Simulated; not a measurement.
# Bi2Ca6H4, a composed functional: a self-consistent calculation at fixed positions

Program: an electronic-structure code (development build), plane waves with its own PAW datasets. The cell is a known structure type with other elements put in, at an estimated volume. It was generated, and needn't be a real material.

## Input

Lengths are in Å, energies in eV and positions fractional. Keys for the starting density, mixing and convergence are left out.

```yaml
crystal:
  lattice:
    - [4.511986, 5.790811, 0.0]
    - [4.511986, -5.790811, 0.0]
    - [0.0, 0.0, -5.306241]
  atoms:
    - { symbol: Bi, position: [0.69275, 0.30725, 0.75] }
    - { symbol: Bi, position: [0.30725, 0.69275, 0.25] }
    - { symbol: Ca, position: [0.1099, 0.8901, 0.75] }
    - { symbol: Ca, position: [0.8901, 0.1099, 0.25] }
    - { symbol: Ca, position: [0.591, 0.8142, 0.75] }
    - { symbol: Ca, position: [0.409, 0.1858, 0.25] }
    - { symbol: Ca, position: [0.8142, 0.591, 0.25] }
    - { symbol: Ca, position: [0.1858, 0.409, 0.75] }
    - { symbol: H, position: [0.149, 0.149, 0.0] }
    - { symbol: H, position: [0.851, 0.851, 0.5] }
    - { symbol: H, position: [0.851, 0.851, 0.0] }
    - { symbol: H, position: [0.149, 0.149, 0.5] }
kpoints:
  mp_grid: { grid: [3, 3, 4], shift: [0.5, 0.5, 0.5] }
magnetization:
  spin_polarized: false
scf:
  occupations: { method: fermi_dirac }
  lower_state_search: "off"
hamiltonian:
  pseudopotentials: { kind: paw }
  xc: { exchange: r2scan, correlation: pbe }
basis:
  ecutwfc: 500
```

## Result

- Free energy: -35821.8707 eV per cell, -2985.1559 eV per atom (its zero depends on the PAW datasets)
- Energy extrapolated to zero smearing: -35821.7706 eV per cell
- Valence electrons: 94
- k-points at the start of the run: 8
- Spin: not polarised

Electrons near each atom are the smooth valence density's integral over a sphere (radii in Å: Bi 1.40, Ca 1.40, H 0.66). The spheres may overlap, only waves up to 11 Å⁻¹ are summed, and the values aren't ionic charges.

| Atom | Electrons |
|---|---|
| Bi 1 | 12.93 |
| Bi 2 | 12.93 |
| Ca 3 | 8.42 |
| Ca 4 | 8.42 |
| Ca 5 | 8.39 |
| Ca 6 | 8.39 |
| Ca 7 | 8.39 |
| Ca 8 | 8.39 |
| H 9 | 0.68 |
| H 10 | 0.68 |
| H 11 | 0.68 |
| H 12 | 0.68 |

Long-wave Fourier components of the smooth valence density, as its integral over the cell times exp(-iG·r), in electrons:

| h k l | d, Å | Re | Im |
|---|---|---|---|
| 0 1 0 | 7.118 | -1.36 | 0.00 |
| 1 0 0 | 7.118 | -1.36 | 0.00 |
| 1 -1 0 | 5.791 | -6.40 | 0.00 |
| 1 1 0 | 4.512 | 11.6 | 0.00 |
| 0 1 1 | 4.254 | 5.79 | 0.00 |
| 0 1 -1 | 4.254 | -5.79 | 0.00 |
| 1 0 1 | 4.254 | -5.79 | 0.00 |
| 1 0 -1 | 4.254 | 5.79 | 0.00 |
| 1 -1 1 | 3.912 | 0.13 | 0.00 |
| 1 -1 -1 | 3.912 | -0.13 | 0.00 |
| 0 2 0 | 3.559 | -16.3 | 0.00 |
| 2 0 0 | 3.559 | -16.3 | 0.00 |
| 1 -2 0 | 3.549 | 16.5 | 0.00 |
| 2 -1 0 | 3.549 | 16.5 | 0.00 |

This state isn't known to be the ground state.
